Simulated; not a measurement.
# SeCs2Br6, r2SCAN: a self-consistent calculation at fixed positions

Program: an electronic-structure code (development build), plane waves with its own PAW datasets. The cell is a known structure type with other elements put in, then strained and with its atoms displaced. It was generated, and needn't be a real material.

## Input

Lengths are in Å, energies in eV and positions fractional. Keys for the starting density, mixing and convergence are left out.

```yaml
crystal:
  lattice:
    - [-0.177459, 5.509323, 5.407026]
    - [5.153266, 0.065188, 5.164378]
    - [5.290052, 5.403462, -0.071598]
  atoms:
    - { symbol: Se, position: [0.979072, 0.022697, 0.993939] }
    - { symbol: Cs, position: [0.272416, 0.233724, 0.244158] }
    - { symbol: Cs, position: [0.740673, 0.760725, 0.749709] }
    - { symbol: Br, position: [0.772723, 0.239109, 0.226067] }
    - { symbol: Br, position: [0.236295, 0.761736, 0.226964] }
    - { symbol: Br, position: [0.249784, 0.744906, 0.769475] }
    - { symbol: Br, position: [0.76032, 0.205344, 0.793232] }
    - { symbol: Br, position: [0.235393, 0.228997, 0.780478] }
    - { symbol: Br, position: [0.774997, 0.758893, 0.224798] }
kpoints:
  mp_grid: { grid: [3, 3, 3], shift: [0.0, 0.5, 0.0] }
magnetization:
  spin_polarized: false
scf:
  occupations: { method: fermi_dirac, width: 0.133 }
  lower_state_search: "off"
hamiltonian:
  pseudopotentials: { kind: paw }
  xc: r2scan
basis:
  ecutwfc: 500
```

## Result

- Free energy: -33616.0727 eV per cell, -3735.1192 eV per atom (its zero depends on the PAW datasets)
- Energy extrapolated to zero smearing: -33616.0724 eV per cell
- Valence electrons: 76
- k-points at the start of the run: 14
- Spin: not polarised

Electrons near each atom are the smooth valence density's integral over a sphere (radii in Å: Se 1.40, Cs 1.40, Br 1.40). The spheres may overlap, only waves up to 11 Å⁻¹ are summed, and the values aren't ionic charges.

| Atom | Electrons |
|---|---|
| Se 1 | 15.04 |
| Cs 2 | 6.68 |
| Cs 3 | 6.68 |
| Br 4 | 6.12 |
| Br 5 | 6.09 |
| Br 6 | 6.07 |
| Br 7 | 6.18 |
| Br 8 | 6.10 |
| Br 9 | 6.11 |

Long-wave Fourier components of the smooth valence density, as its integral over the cell times exp(-iG·r), in electrons:

| h k l | d, Å | Re | Im |
|---|---|---|---|
| 1 0 0 | 6.382 | 15.9 | 1.54 |
| 0 0 1 | 6.218 | 20.3 | 0.32 |
| 1 1 1 | 6.102 | 16.7 | 0.40 |
| 0 1 0 | 6.005 | 18.3 | -1.43 |
| 1 0 1 | 5.422 | 12.4 | 1.99 |
| 1 1 0 | 5.313 | 12.2 | 1.06 |
| 0 1 1 | 5.303 | 12.2 | -1.91 |
| 1 0 -1 | 3.869 | 13.1 | 2.00 |
| 2 1 1 | 3.856 | 12.7 | 0.74 |
| 1 -1 0 | 3.803 | 12.3 | 3.91 |
| 1 1 2 | 3.780 | 13.0 | 0.73 |
| 0 1 -1 | 3.736 | 13.2 | -3.50 |
| 1 2 1 | 3.647 | 12.2 | -0.65 |
| 2 0 1 | 3.310 | 10.2 | 3.27 |

This state isn't known to be the ground state.
